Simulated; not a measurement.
# Tl8Rb2Au2, LDA: a self-consistent calculation at fixed positions

Program: an electronic-structure code (development build), plane waves with its own PAW datasets. The cell is a known structure type with other elements put in, at an estimated volume, with no exact symmetry. It was generated, and needn't be a real material.

## Input

Lengths are in Å, energies in eV and positions fractional. Keys for the starting density, mixing and convergence are left out.

```yaml
crystal:
  lattice:
    - [-0.1155891, 6.16992788, 0.06130396]
    - [1.45073678, -3.0478615, 6.32863936]
    - [9.98229008, -0.19114723, 0.02655767]
  atoms:
    - { symbol: Tl, position: [0.326174, 0.043109, 0.141136] }
    - { symbol: Tl, position: [0.780819, 0.965802, 0.354483] }
    - { symbol: Tl, position: [0.710826, 0.964687, 0.855846] }
    - { symbol: Tl, position: [0.204187, 0.032761, 0.646797] }
    - { symbol: Rb, position: [0.71853, 0.499634, 0.74522] }
    - { symbol: Rb, position: [0.276108, 0.511983, 0.244402] }
    - { symbol: Tl, position: [0.165709, 0.366129, 0.941352] }
    - { symbol: Tl, position: [0.289927, 0.615564, 0.570561] }
    - { symbol: Tl, position: [0.826546, 0.630324, 0.069488] }
    - { symbol: Tl, position: [0.691546, 0.373503, 0.43418] }
    - { symbol: Au, position: [0.996326, 0.010831, 0.998074] }
    - { symbol: Au, position: [0.517734, 0.016348, 0.503462] }
kpoints:
  mp_grid: { grid: [3, 3, 2], shift: [0.5, 0.0, 0.5] }
magnetization:
  spin_polarized: false
scf:
  occupations: { method: cold, width: 0.2742 }
  lower_state_search: "off"
hamiltonian:
  pseudopotentials: { kind: paw }
  xc: lda
basis:
  ecutwfc: 420
```

## Result

- Free energy: -121235.2483 eV per cell, -10102.9374 eV per atom (its zero depends on the PAW datasets)
- Energy extrapolated to zero smearing: -121235.2635 eV per cell
- Valence electrons: 160
- k-points at the start of the run: 9
- Spin: not polarised

Electrons near each atom are the smooth valence density's integral over a sphere (radii in Å: Tl 1.40, Rb 1.40, Au 1.40). The spheres may overlap, only waves up to 11 Å⁻¹ are summed, and the values aren't ionic charges.

| Atom | Electrons |
|---|---|
| Tl 1 | 11.42 |
| Tl 2 | 11.38 |
| Tl 3 | 11.69 |
| Tl 4 | 11.33 |
| Rb 5 | 7.48 |
| Rb 6 | 7.48 |
| Tl 7 | 11.59 |
| Tl 8 | 11.34 |
| Tl 9 | 11.42 |
| Tl 10 | 11.55 |
| Au 11 | 18.84 |
| Au 12 | 18.42 |

Long-wave Fourier components of the smooth valence density, as its integral over the cell times exp(-iG·r), in electrons:

| h k l | d, Å | Re | Im |
|---|---|---|---|
| 0 0 1 | 9.739 | 0.67 | 0.38 |
| 0 1 0 | 6.355 | 31.4 | -3.48 |
| 0 1 1 | 5.945 | 1.20 | 1.32 |
| 1 0 0 | 5.592 | -0.98 | 3.14 |
| 1 -1 0 | 5.504 | 6.05 | 2.22 |
| 1 -1 -1 | 5.085 | 42.3 | 0.09 |
| 1 0 1 | 4.976 | 41.8 | 0.84 |
| 0 0 2 | 4.870 | 35.7 | -2.51 |
| 0 1 -1 | 4.861 | 0.89 | -0.50 |
| 1 0 -1 | 4.732 | 34.7 | -3.66 |
| 1 -1 1 | 4.544 | 33.5 | 3.86 |
| 0 1 2 | 4.348 | 26.2 | -2.50 |
| 1 -1 -2 | 3.910 | 27.5 | -0.41 |
| 1 0 2 | 3.783 | -28.2 | 2.48 |

This state isn't known to be the ground state.
